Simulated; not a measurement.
# Al2Li2Si4N4, a composed functional: a self-consistent calculation at fixed positions

Program: an electronic-structure code (development build), plane waves with its own PAW datasets. The cell is a stack of two films. It was generated, and needn't be a real material.

## Input

Lengths are in Å, energies in eV and positions fractional. Keys for the starting density, mixing and convergence are left out.

```yaml
crystal:
  lattice:
    - [3.457861, 0.046807, 0.030862]
    - [-1.084016, -3.898532, 0.002262]
    - [0.107535, -0.035091, 11.885521]
  atoms:
    - { symbol: Al, position: [0.396709, 0.474695, 0.269585] }
    - { symbol: Al, position: [0.050056, 0.780815, 0.564676] }
    - { symbol: Li, position: [0.065907, 0.798404, 0.110904] }
    - { symbol: Li, position: [0.71253, 0.1162, 0.416313] }
    - { symbol: Si, position: [0.401642, 0.444044, 0.033076] }
    - { symbol: Si, position: [0.070468, 0.811267, 0.336973] }
    - { symbol: Si, position: [0.331271, 0.312479, 0.777398] }
    - { symbol: Si, position: [0.82009, 0.826421, 0.935273] }
    - { symbol: "N", position: [0.334053, 0.64139, 0.8744] }
    - { symbol: "N", position: [0.800965, 0.133632, 0.832362] }
    - { symbol: "N", position: [0.316767, 0.019221, 0.673474] }
    - { symbol: "N", position: [0.807841, 0.516054, 0.710916] }
kpoints:
  mp_grid: { grid: [5, 5, 2], shift: [0.5, 0.0, 0.5] }
magnetization:
  spin_polarized: false
scf:
  occupations: { method: fermi_dirac }
  lower_state_search: "off"
hamiltonian:
  pseudopotentials: { kind: paw }
  xc: { exchange: r2scan, correlation: pbe }
basis:
  ecutwfc: 500
```

## Result

- Free energy: -5579.2058 eV per cell, -464.9338 eV per atom (its zero depends on the PAW datasets)
- Energy extrapolated to zero smearing: -5579.1551 eV per cell
- Valence electrons: 48
- k-points at the start of the run: 25
- Spin: not polarised

Electrons near each atom are the smooth valence density's integral over a sphere (radii in Å: Al 1.40, Li 1.40, Si 1.40, N 1.02). The spheres may overlap, only waves up to 11 Å⁻¹ are summed, and the values aren't ionic charges.

| Atom | Electrons |
|---|---|
| Al 1 | 2.30 |
| Al 2 | 2.61 |
| Li 3 | 3.21 |
| Li 4 | 3.06 |
| Si 5 | 3.53 |
| Si 6 | 3.67 |
| Si 7 | 5.40 |
| Si 8 | 4.48 |
| N 9 | 5.09 |
| N 10 | 5.01 |
| N 11 | 4.96 |
| N 12 | 4.75 |

Long-wave Fourier components of the smooth valence density, as its integral over the cell times exp(-iG·r), in electrons:

| h k l | d, Å | Re | Im |
|---|---|---|---|
| 0 0 1 | 11.884 | 5.03 | 13.1 |
| 0 0 2 | 5.942 | -7.39 | 5.70 |
| 0 0 3 | 3.961 | 2.52 | -3.99 |
| 0 1 0 | 3.883 | 0.79 | 2.79 |
| 0 1 1 | 3.698 | -0.78 | 1.97 |
| 0 1 -1 | 3.684 | -6.38 | 2.68 |
| 1 0 0 | 3.318 | 0.62 | -0.45 |
| 0 1 2 | 3.260 | 1.85 | 2.39 |
| 0 1 -2 | 3.241 | -0.04 | 2.07 |
| 1 0 1 | 3.212 | -1.42 | -2.98 |
| 1 0 -1 | 3.181 | 0.76 | 0.49 |
| 0 0 4 | 2.971 | -6.06 | 1.90 |
| 1 -1 0 | 2.968 | -3.23 | -2.13 |
| 1 0 2 | 2.921 | -3.93 | -1.89 |

This state isn't known to be the ground state.
